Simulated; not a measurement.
# Ni4ZrTl, r2SCANh: a self-consistent calculation at fixed positions

Program: an electronic-structure code (development build), plane waves with its own PAW datasets. The cell is a known structure type with other elements put in, then strained and with its atoms displaced. It was generated, and needn't be a real material.

## Input

Lengths are in Å, energies in eV and positions fractional. Keys for the starting density, mixing and convergence are left out.

```yaml
crystal:
  lattice:
    - [-0.005257, 3.696361, 3.442604]
    - [3.534856, -0.050812, 3.488159]
    - [3.524103, 3.731163, -0.040059]
  atoms:
    - { symbol: Ni, position: [0.673231, 0.569016, 0.639168] }
    - { symbol: Ni, position: [0.123063, 0.728275, 0.589875] }
    - { symbol: Ni, position: [0.61975, 0.551448, 0.196864] }
    - { symbol: Ni, position: [0.651444, 0.079246, 0.647428] }
    - { symbol: Zr, position: [0.043057, 0.989127, 0.950982] }
    - { symbol: Tl, position: [0.282294, 0.228526, 0.218863] }
kpoints:
  mp_grid: { grid: [3, 3, 3], shift: [0, 0, 0] }
magnetization:
  spin_polarized: false
scf:
  occupations: { method: fermi_dirac }
hamiltonian:
  pseudopotentials: { kind: paw }
  xc: r2scanh
basis:
  ecutwfc: 500
```

## Result

The hybrid ran on the mesh above. Its free energy and density were then corrected to a 5×4×4 mesh, by adding the change that an r2SCAN run showed between the two meshes.

- Free energy: -39027.8937 eV per cell, -6504.6489 eV per atom (its zero depends on the PAW datasets)
- Valence electrons: 97
- k-points at the start of the run: 14
- Spin: not polarised

Electrons near each atom are the smooth valence density's integral over a sphere (radii in Å: Ni 1.38, Zr 1.40, Tl 1.40). The spheres may overlap, only waves up to 11 Å⁻¹ are summed, and the values aren't ionic charges.

| Atom | Electrons |
|---|---|
| Ni 1 | 17.70 |
| Ni 2 | 17.96 |
| Ni 3 | 17.64 |
| Ni 4 | 17.87 |
| Zr 5 | 9.87 |
| Tl 6 | 11.47 |

Long-wave Fourier components of the smooth valence density, as its integral over the cell times exp(-iG·r), in electrons:

| h k l | d, Å | Re | Im |
|---|---|---|---|
| 0 1 0 | 4.175 | -8.06 | 10.9 |
| 0 0 1 | 4.158 | -17.9 | 11.4 |
| 1 0 0 | 4.106 | -10.6 | 15.0 |
| 1 1 1 | 4.098 | -17.9 | -7.33 |
| 1 0 1 | 3.738 | -8.82 | 0.52 |
| 0 1 1 | 3.532 | -5.87 | 1.61 |
| 1 1 0 | 3.485 | 13.3 | -2.07 |
| 0 1 -1 | 2.580 | 10.8 | -21.0 |
| 1 -1 0 | 2.573 | 10.1 | -18.6 |
| 1 1 2 | 2.562 | 10.4 | 5.84 |
| 2 1 1 | 2.519 | 11.6 | 6.59 |
| 1 2 1 | 2.482 | 2.81 | -9.63 |
| 1 0 -1 | 2.479 | 10.2 | -10.7 |
| 1 -1 1 | 2.245 | 15.2 | -14.9 |

This state isn't known to be the ground state.
